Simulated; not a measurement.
# P4Ga2Mg2, PBE: a self-consistent calculation at fixed positions

Program: an electronic-structure code (development build), plane waves with its own PAW datasets. The cell is a known structure type with other elements put in, then strained and with its atoms displaced. It was generated, and needn't be a real material.

## Input

Lengths are in Å, energies in eV and positions fractional. Keys for the starting density, mixing and convergence are left out.

```yaml
crystal:
  lattice:
    - [0.001193, 5.924357, 0.000319]
    - [5.92278, 0.001193, 0.002683]
    - [2.959622, 2.962494, -5.21952]
  atoms:
    - { symbol: P, position: [0.654065, 0.112076, 0.2663] }
    - { symbol: P, position: [0.869311, 0.914905, 0.759006] }
    - { symbol: P, position: [0.083809, 0.621706, 0.252489] }
    - { symbol: P, position: [0.376489, 0.339128, 0.748361] }
    - { symbol: Ga, position: [0.99164, 0.992975, 0.006455] }
    - { symbol: Ga, position: [0.752096, 0.243782, 0.503486] }
    - { symbol: Mg, position: [0.251431, 0.764642, 0.498349] }
    - { symbol: Mg, position: [0.498584, 0.491318, 0.001922] }
kpoints:
  mp_grid: { grid: [4, 4, 4], shift: [0.0, 0.0, 0.0] }
magnetization:
  spin_polarized: false
scf:
  occupations: { method: fermi_dirac }
  lower_state_search: "off"
hamiltonian:
  pseudopotentials: { kind: paw }
  xc: pbe
basis:
  ecutwfc: 420
```

## Result

- Free energy: -14438.1219 eV per cell, -1804.7652 eV per atom (its zero depends on the PAW datasets)
- Energy extrapolated to zero smearing: -14438.0254 eV per cell
- Valence electrons: 66
- k-points at the start of the run: 36
- Spin: not polarised

Electrons near each atom are the smooth valence density's integral over a sphere (radii in Å: P 1.39, Ga 1.40, Mg 1.40). The spheres may overlap, only waves up to 11 Å⁻¹ are summed, and the values aren't ionic charges.

| Atom | Electrons |
|---|---|
| P 1 | 4.53 |
| P 2 | 4.55 |
| P 3 | 4.49 |
| P 4 | 4.46 |
| Ga 5 | 12.34 |
| Ga 6 | 12.37 |
| Mg 7 | 8.96 |
| Mg 8 | 8.93 |

Long-wave Fourier components of the smooth valence density, as its integral over the cell times exp(-iG·r), in electrons:

| h k l | d, Å | Re | Im |
|---|---|---|---|
| 0 0 1 | 5.221 | -0.27 | -0.39 |
| 0 1 0 | 5.154 | 5.21 | -3.70 |
| 1 0 0 | 5.153 | 3.66 | 4.44 |
| 1 0 1 | 5.153 | 3.62 | -3.78 |
| 0 1 1 | 5.150 | 3.12 | 3.74 |
| 1 1 1 | 4.189 | 0.03 | 2.01 |
| 1 -1 0 | 4.188 | 0.01 | -0.16 |
| 1 1 0 | 3.269 | 33.1 | 9.31 |
| 1 -1 1 | 3.268 | 33.7 | 7.59 |
| 1 1 2 | 3.266 | 33.2 | -8.61 |
| 1 -1 -1 | 3.266 | 33.9 | -7.88 |
| 0 1 -1 | 3.002 | -0.08 | 1.87 |
| 1 0 -1 | 3.001 | 1.76 | -0.71 |
| 1 0 2 | 3.001 | 1.59 | 1.13 |

This state isn't known to be the ground state.
